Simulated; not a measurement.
# B4La2Ni5, a composed functional +U: a self-consistent calculation at fixed positions

Program: an electronic-structure code (development build), plane waves with its own PAW datasets. The cell is strained, with displaced atoms. It was generated, and needn't be a real material.

## Input

Lengths are in Å, energies in eV and positions fractional. Keys for the starting density, mixing and convergence are left out.

```yaml
crystal:
  lattice:
    - [0.042919, 5.254735, -0.035046]
    - [4.859809, -2.586654, 0.061313]
    - [0.948647, 2.673206, -5.560426]
  atoms:
    - { symbol: B, position: [0.403443, 0.592267, 0.810813] }
    - { symbol: B, position: [0.615629, 0.404128, 0.166811] }
    - { symbol: La, position: [0.059594, 0.791995, 0.673081] }
    - { symbol: La, position: [0.913197, 0.18828, 0.313889] }
    - { symbol: Ni, position: [0.441624, 0.272406, 0.864817] }
    - { symbol: Ni, position: [0.017208, 0.704806, 0.153562] }
    - { symbol: Ni, position: [0.531116, 0.707189, 0.144723] }
    - { symbol: Ni, position: [0.941928, 0.267841, 0.855365] }
    - { symbol: Ni, position: [0.506449, 0.509267, 0.521969] }
    - { symbol: B, position: [0.464149, 0.057977, 0.153503] }
    - { symbol: B, position: [0.532428, 0.920474, 0.857346] }
kpoints:
  mp_grid: { grid: [4, 4, 3], shift: [0.0, 0.0, 0.0] }
magnetization:
  spin_polarized: false
scf:
  occupations: { method: methfessel_paxton, width: 0.0177 }
  lower_state_search: "off"
hamiltonian:
  pseudopotentials: { kind: paw }
  xc: { exchange: { pbe: 0.54, slater: 0.46 }, correlation: lyp }
  hubbard:
    projectors: all-electron-ortho-atomic
    sites: [{ species: Ni, l: d, u_eff: 1.07 }]
basis:
  ecutwfc: 420
```

## Result

- Free energy: -41852.7558 eV per cell, -3804.7960 eV per atom (its zero depends on the PAW datasets)
- Energy extrapolated to zero smearing: -41852.7558 eV per cell
- Valence electrons: 124
- k-points at the start of the run: 26
- Spin: not polarised

Electrons near each atom are the smooth valence density's integral over a sphere (radii in Å: B 1.15, La 1.40, Ni 1.38). The spheres may overlap, only waves up to 11 Å⁻¹ are summed, and the values aren't ionic charges.

| Atom | Electrons |
|---|---|
| B 1 | 3.52 |
| B 2 | 3.21 |
| La 3 | 8.29 |
| La 4 | 8.31 |
| Ni 5 | 18.09 |
| Ni 6 | 18.03 |
| Ni 7 | 18.11 |
| Ni 8 | 18.03 |
| Ni 9 | 18.23 |
| B 10 | 3.11 |
| B 11 | 3.11 |

Eigenvalues of the Hubbard occupation matrices (for one spin):

- Ni 5 3d: 0.84 0.85 0.89 0.91 0.93
- Ni 6 3d: 0.83 0.86 0.88 0.91 0.93
- Ni 7 3d: 0.82 0.86 0.89 0.91 0.93
- Ni 8 3d: 0.84 0.85 0.89 0.91 0.93
- Ni 9 3d: 0.82 0.85 0.89 0.92 0.94

Long-wave Fourier components of the smooth valence density, as its integral over the cell times exp(-iG·r), in electrons:

| h k l | d, Å | Re | Im |
|---|---|---|---|
| 0 0 1 | 5.551 | 22.4 | 0.87 |
| 0 1 0 | 4.821 | -23.9 | 0.49 |
| 1 0 1 | 4.421 | 13.0 | -2.16 |
| 1 -1 0 | 4.335 | 13.3 | 0.10 |
| 1 0 0 | 4.155 | -11.2 | 3.07 |
| 1 -1 1 | 4.149 | -10.3 | 2.32 |
| 0 1 1 | 3.958 | 40.1 | -2.63 |
| 0 1 -1 | 3.388 | -26.5 | -3.78 |
| 1 0 2 | 3.025 | -18.9 | 2.56 |
| 1 -1 -1 | 2.972 | -14.5 | -2.05 |
| 1 -1 2 | 2.796 | 5.92 | -4.50 |
| 1 0 -1 | 2.778 | 2.74 | 1.98 |
| 0 0 2 | 2.775 | -7.02 | -3.41 |
| 1 1 1 | 2.771 | -19.2 | 3.34 |

This state isn't known to be the ground state.
